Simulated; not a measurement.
# Au3Ga3Mg3, a composed functional: a self-consistent calculation at fixed positions

Program: an electronic-structure code (development build), plane waves with its own PAW datasets. The cell is strained, with displaced atoms. It was generated, and needn't be a real material.

## Input

Lengths are in Å, energies in eV and positions fractional. Keys for the starting density, mixing and convergence are left out.

```yaml
crystal:
  lattice:
    - [7.545556, 0.01288, 0.022151]
    - [-3.761624, 6.472891, -0.036809]
    - [0.010142, -0.013606, 3.426073]
  atoms:
    - { symbol: Au, position: [0.014769, 0.00153, 0.005624] }
    - { symbol: Au, position: [0.336711, 0.655766, 0.470225] }
    - { symbol: Au, position: [0.658645, 0.334762, 0.485676] }
    - { symbol: Ga, position: [0.303133, 0.023268, 0.451192] }
    - { symbol: Ga, position: [0.717564, 0.721116, 0.478572] }
    - { symbol: Ga, position: [0.972187, 0.25981, 0.499443] }
    - { symbol: Mg, position: [0.620847, 0.019396, 0.995903] }
    - { symbol: Mg, position: [0.381921, 0.388281, 0.971452] }
    - { symbol: Mg, position: [0.009894, 0.605986, 0.988891] }
kpoints:
  mp_grid: { grid: [2, 2, 3], shift: [0, 0, 0] }
magnetization:
  spin_polarized: false
scf:
  occupations: { method: fermi_dirac }
hamiltonian:
  pseudopotentials: { kind: paw }
  xc:
    exchange: pbe
    correlation: pbe
    exx: { coeff: 0.235, omega: 0.227 }
basis:
  ecutwfc: 420
```

## Result

The hybrid ran on the mesh above. Its free energy and density were then corrected to a 3×3×5 mesh, by adding the change that a PBE run showed between the two meshes.

- Free energy: -56582.2136 eV per cell, -6286.9126 eV per atom (its zero depends on the PAW datasets)
- Valence electrons: 126
- k-points at the start of the run: 8
- Spin: not polarised

Electrons near each atom are the smooth valence density's integral over a sphere (radii in Å: Au 1.40, Ga 1.40, Mg 1.40). The spheres may overlap, only waves up to 11 Å⁻¹ are summed, and the values aren't ionic charges.

| Atom | Electrons |
|---|---|
| Au 1 | 17.96 |
| Au 2 | 17.91 |
| Au 3 | 18.04 |
| Ga 4 | 12.00 |
| Ga 5 | 11.92 |
| Ga 6 | 11.97 |
| Mg 7 | 8.90 |
| Mg 8 | 8.97 |
| Mg 9 | 8.87 |

Long-wave Fourier components of the smooth valence density, as its integral over the cell times exp(-iG·r), in electrons:

| h k l | d, Å | Re | Im |
|---|---|---|---|
| 1 0 0 | 6.530 | 0.05 | 0.16 |
| 1 -1 0 | 6.511 | 3.36 | -0.43 |
| 0 1 0 | 6.479 | 2.66 | -3.95 |
| 2 -1 0 | 3.773 | 15.4 | 4.60 |
| 1 1 0 | 3.754 | 18.8 | -4.13 |
| 1 -2 0 | 3.743 | 19.0 | -9.30 |
| 0 0 1 | 3.426 | -19.1 | -6.30 |
| 2 0 0 | 3.265 | 2.40 | 1.77 |
| 2 -2 0 | 3.255 | 0.97 | -1.61 |
| 0 2 0 | 3.240 | 2.57 | -7.47 |
| 1 -1 1 | 3.043 | 10.7 | -0.05 |
| 0 1 -1 | 3.039 | 11.8 | 3.22 |
| 1 0 1 | 3.035 | 15.0 | -1.70 |
| 1 0 -1 | 3.032 | 18.4 | -5.41 |

This state isn't known to be the ground state.
